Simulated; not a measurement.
# Sr2MnO4, r2SCAN: a self-consistent calculation at fixed positions

Program: an electronic-structure code (development build), plane waves with its own PAW datasets. The cell matches entry 1008125 of the Crystallography Open Database, at 1.028 times its volume per atom.

## Input

Lengths are in Å, energies in eV and positions fractional. Keys for the starting density, mixing and convergence are left out.

```yaml
crystal:
  lattice:
    - [0.0, 3.821349, 0.0]
    - [3.821349, 0.0, 0.0]
    - [1.910674, 1.910674, -6.30467]
  atoms:
    - { symbol: Sr, position: [0.356, 0.356, 0.288] }
    - { symbol: Sr, position: [0.644, 0.644, 0.712] }
    - { symbol: Mn, position: [0.0, 0.0, 0.0] }
    - { symbol: O, position: [0.5, 0.0, 0.0] }
    - { symbol: O, position: [0.0, 0.5, 0.0] }
    - { symbol: O, position: [0.157, 0.157, 0.686] }
    - { symbol: O, position: [0.843, 0.843, 0.314] }
kpoints:
  mp_grid: { grid: [5, 5, 3], shift: [0.5, 0.5, 0.5] }
magnetization:
  spin_polarized: false
scf:
  occupations: { method: fermi_dirac }
  lower_state_search: "off"
hamiltonian:
  pseudopotentials: { kind: paw }
  xc: r2scan
basis:
  ecutwfc: 500
```

## Result

- Free energy: -13295.5289 eV per cell, -1899.3613 eV per atom (its zero depends on the PAW datasets)
- Energy extrapolated to zero smearing: -13295.4238 eV per cell
- Valence electrons: 59
- k-points at the start of the run: 24
- Spin: not polarised

Electrons near each atom are the smooth valence density's integral over a sphere (radii in Å: Sr 1.40, Mn 1.40, O 0.95). The spheres may overlap, only waves up to 11 Å⁻¹ are summed, and the values aren't ionic charges.

| Atom | Electrons |
|---|---|
| Sr 1 | 8.09 |
| Sr 2 | 8.09 |
| Mn 3 | 15.62 |
| O 4 | 5.74 |
| O 5 | 5.74 |
| O 6 | 5.66 |
| O 7 | 5.66 |

Long-wave Fourier components of the smooth valence density, as its integral over the cell times exp(-iG·r), in electrons:

| h k l | d, Å | Re | Im |
|---|---|---|---|
| 0 0 1 | 6.305 | 16.6 | 0.00 |
| 0 1 0 | 3.657 | 9.83 | 0.00 |
| 0 1 1 | 3.657 | 9.83 | 0.00 |
| 1 0 0 | 3.657 | 9.83 | 0.00 |
| 1 0 1 | 3.657 | 9.83 | 0.00 |
| 0 0 2 | 3.152 | 4.41 | 0.00 |
| 0 1 2 | 2.828 | 9.06 | 0.00 |
| 0 1 -1 | 2.828 | 9.06 | 0.00 |
| 1 0 2 | 2.828 | 9.06 | 0.00 |
| 1 0 -1 | 2.828 | 9.06 | 0.00 |
| 1 1 1 | 2.702 | 17.8 | 0.00 |
| 1 -1 0 | 2.702 | 17.8 | 0.00 |
| 1 1 0 | 2.484 | -3.64 | 0.00 |
| 1 1 2 | 2.484 | -3.64 | 0.00 |

This state isn't known to be the ground state.
